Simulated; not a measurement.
# Rh8Te8, r2SCAN +U: a self-consistent calculation at fixed positions

Program: an electronic-structure code (development build), plane waves with its own PAW datasets. The cell is a slab in vacuum. It was generated, and needn't be a real material.

## Input

Lengths are in Å, energies in eV and positions fractional. Keys for the starting density, mixing and convergence are left out.

```yaml
crystal:
  lattice:
    - [3.997, 0.0, 0.0]
    - [-0.211708, -9.51782, 0.0]
    - [0.0, 0.0, 24.38031978]
  atoms:
    - { symbol: Rh, position: [0.804483, 0.846637, 0.36633662] }
    - { symbol: Rh, position: [0.253024, 0.551305, 0.457848] }
    - { symbol: Rh, position: [0.671633, 0.220358, 0.55486649] }
    - { symbol: Rh, position: [0.213455, 0.933362, 0.64146195] }
    - { symbol: Rh, position: [0.209802, 0.364401, 0.36683877] }
    - { symbol: Rh, position: [0.695811, 0.024848, 0.46132035] }
    - { symbol: Rh, position: [0.267939, 0.730372, 0.55471757] }
    - { symbol: Rh, position: [0.699193, 0.410917, 0.63931642] }
    - { symbol: Te, position: [0.14112, 0.032334, 0.37992518] }
    - { symbol: Te, position: [0.798255, 0.755012, 0.47160793] }
    - { symbol: Te, position: [0.263484, 0.433763, 0.55797439] }
    - { symbol: Te, position: [0.717392, 0.135333, 0.65135814] }
    - { symbol: Te, position: [0.348925, 0.654275, 0.34864186] }
    - { symbol: Te, position: [0.716598, 0.337365, 0.44580029] }
    - { symbol: Te, position: [0.239885, 0.02863, 0.53402416] }
    - { symbol: Te, position: [0.726028, 0.742756, 0.62293053] }
kpoints:
  mp_grid: { grid: [5, 2, 1], shift: [0.5, 0.0, 0.0] }
magnetization:
  spin_polarized: false
scf:
  occupations: { method: fermi_dirac }
  lower_state_search: "off"
hamiltonian:
  pseudopotentials: { kind: paw }
  xc: r2scan
  hubbard: { projectors: atomic, sites: [{ species: Rh, l: d, u_eff: 0.57 }] }
efield:
  axis: 3
  dipole_correction: true
  amplitude: 0.142
basis:
  ecutwfc: 500
```

## Result

- Free energy: -107276.5212 eV per cell, -6704.7826 eV per atom (its zero depends on the PAW datasets)
- Energy extrapolated to zero smearing: -107276.2713 eV per cell
- Valence electrons: 264
- k-points at the start of the run: 6
- Spin: not polarised

Electrons near each atom are the smooth valence density's integral over a sphere (radii in Å: Rh 1.40, Te 1.40). The spheres may overlap, only waves up to 11 Å⁻¹ are summed, and the values aren't ionic charges.

| Atom | Electrons |
|---|---|
| Rh 1 | 16.53 |
| Rh 2 | 16.22 |
| Rh 3 | 16.43 |
| Rh 4 | 16.17 |
| Rh 5 | 15.97 |
| Rh 6 | 16.36 |
| Rh 7 | 16.35 |
| Rh 8 | 16.05 |
| Te 9 | 14.32 |
| Te 10 | 14.11 |
| Te 11 | 14.09 |
| Te 12 | 14.15 |
| Te 13 | 14.04 |
| Te 14 | 14.03 |
| Te 15 | 14.17 |
| Te 16 | 14.17 |

Eigenvalues of the Hubbard occupation matrices (for one spin):

- Rh 1 4d: 0.80 0.85 0.93 0.94 0.97
- Rh 2 4d: 0.81 0.81 0.88 0.96 0.97
- Rh 3 4d: 0.82 0.84 0.89 0.96 0.96
- Rh 4 4d: 0.78 0.82 0.91 0.96 0.97
- Rh 5 4d: 0.78 0.81 0.89 0.95 0.97
- Rh 6 4d: 0.81 0.83 0.91 0.96 0.97
- Rh 7 4d: 0.81 0.83 0.89 0.96 0.97
- Rh 8 4d: 0.80 0.84 0.87 0.95 0.96

Long-wave Fourier components of the smooth valence density, as its integral over the cell times exp(-iG·r), in electrons:

| h k l | d, Å | Re | Im |
|---|---|---|---|
| 0 0 1 | 24.380 | -210 | 4.92 |
| 0 0 2 | 12.190 | 87.5 | -6.03 |
| 0 1 0 | 9.518 | 10.4 | 8.39 |
| 0 1 1 | 8.866 | 3.94 | 2.10 |
| 0 1 -1 | 8.866 | -17.6 | -13.2 |
| 0 0 3 | 8.127 | 23.1 | 3.13 |
| 0 1 2 | 7.502 | -11.6 | -7.55 |
| 0 1 -2 | 7.502 | 9.94 | 6.22 |
| 0 1 3 | 6.180 | 7.05 | 3.79 |
| 0 1 -3 | 6.180 | 5.57 | 6.32 |
| 0 0 4 | 6.095 | -61.0 | 0.44 |
| 0 1 4 | 5.133 | 2.79 | 3.55 |
| 0 1 -4 | 5.133 | -12.6 | -11.0 |
| 0 0 5 | 4.876 | 28.0 | -1.46 |

This state isn't known to be the ground state.
